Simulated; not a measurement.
# Hg2Cs2Sn2, PBE with spin-orbit coupling: a self-consistent calculation at fixed positions

Program: an electronic-structure code (development build), plane waves with its own PAW datasets. The cell is a known structure type with other elements put in, at an estimated volume. It was generated, and needn't be a real material.

## Input

Lengths are in Å, energies in eV and positions fractional. Keys for the starting density, mixing and convergence are left out.

```yaml
crystal:
  lattice:
    - [5.048516, 0.0, 0.0]
    - [-2.524258, 4.372148, 0.0]
    - [0.0, 0.0, 10.093917]
  atoms:
    - { symbol: Hg, position: [0.3333, 0.6667, 0.25] }
    - { symbol: Hg, position: [0.6666, 0.3333, 0.75] }
    - { symbol: Cs, position: [0.0, 0.0, 0.0] }
    - { symbol: Cs, position: [0.0, 0.0, 0.5] }
    - { symbol: Sn, position: [0.3333, 0.6667, 0.75] }
    - { symbol: Sn, position: [0.6666, 0.3333, 0.25] }
kpoints:
  mp_grid: { grid: [4, 4, 2], shift: [0.0, 0.0, 0.5] }
magnetization:
  noncollinear: true
  spin_orbit: true
scf:
  occupations: { method: fermi_dirac }
hamiltonian:
  pseudopotentials: { kind: paw_fr }
  xc: pbe
basis:
  ecutwfc: 420
```

## Result

- Free energy: -51111.4849 eV per cell, -8518.5808 eV per atom (its zero depends on the PAW datasets)
- Energy extrapolated to zero smearing: -51111.3648 eV per cell
- Valence electrons: 86
- k-points at the start of the run: 7
- Spin: spinor wavefunctions, with every site's spin moment under 0.01 μB

Electrons near each atom are the smooth valence density's integral over a sphere (radii in Å: Hg 1.40, Cs 1.40, Sn 1.40). The spheres may overlap, only waves up to 11 Å⁻¹ are summed, and the values aren't ionic charges.

| Atom | Electrons |
|---|---|
| Hg 1 | 18.60 |
| Hg 2 | 18.60 |
| Cs 3 | 6.70 |
| Cs 4 | 6.70 |
| Sn 5 | 12.20 |
| Sn 6 | 12.20 |

Long-wave Fourier components of the smooth valence density, as its integral over the cell times exp(-iG·r), in electrons:

| h k l | d, Å | Re | Im |
|---|---|---|---|
| 0 0 2 | 5.047 | -44.4 | 0.00 |
| 0 1 0 | 4.372 | -16.0 | 0.00 |
| 1 0 0 | 4.372 | -16.1 | -0.01 |
| 1 -1 0 | 4.372 | -16.1 | -0.01 |
| 0 1 1 | 4.012 | 8.85 | 0.00 |
| 0 1 -1 | 4.012 | -8.85 | 0.00 |
| 1 0 1 | 4.012 | -8.85 | 0.00 |
| 1 0 -1 | 4.012 | 8.85 | 0.00 |
| 1 -1 1 | 4.012 | 8.85 | 0.00 |
| 1 -1 -1 | 4.012 | -8.85 | 0.00 |
| 0 1 2 | 3.305 | 29.4 | 0.00 |
| 0 1 -2 | 3.305 | 29.4 | 0.00 |
| 1 0 2 | 3.305 | 29.4 | 0.01 |
| 1 0 -2 | 3.305 | 29.4 | 0.01 |

This state isn't known to be the ground state.
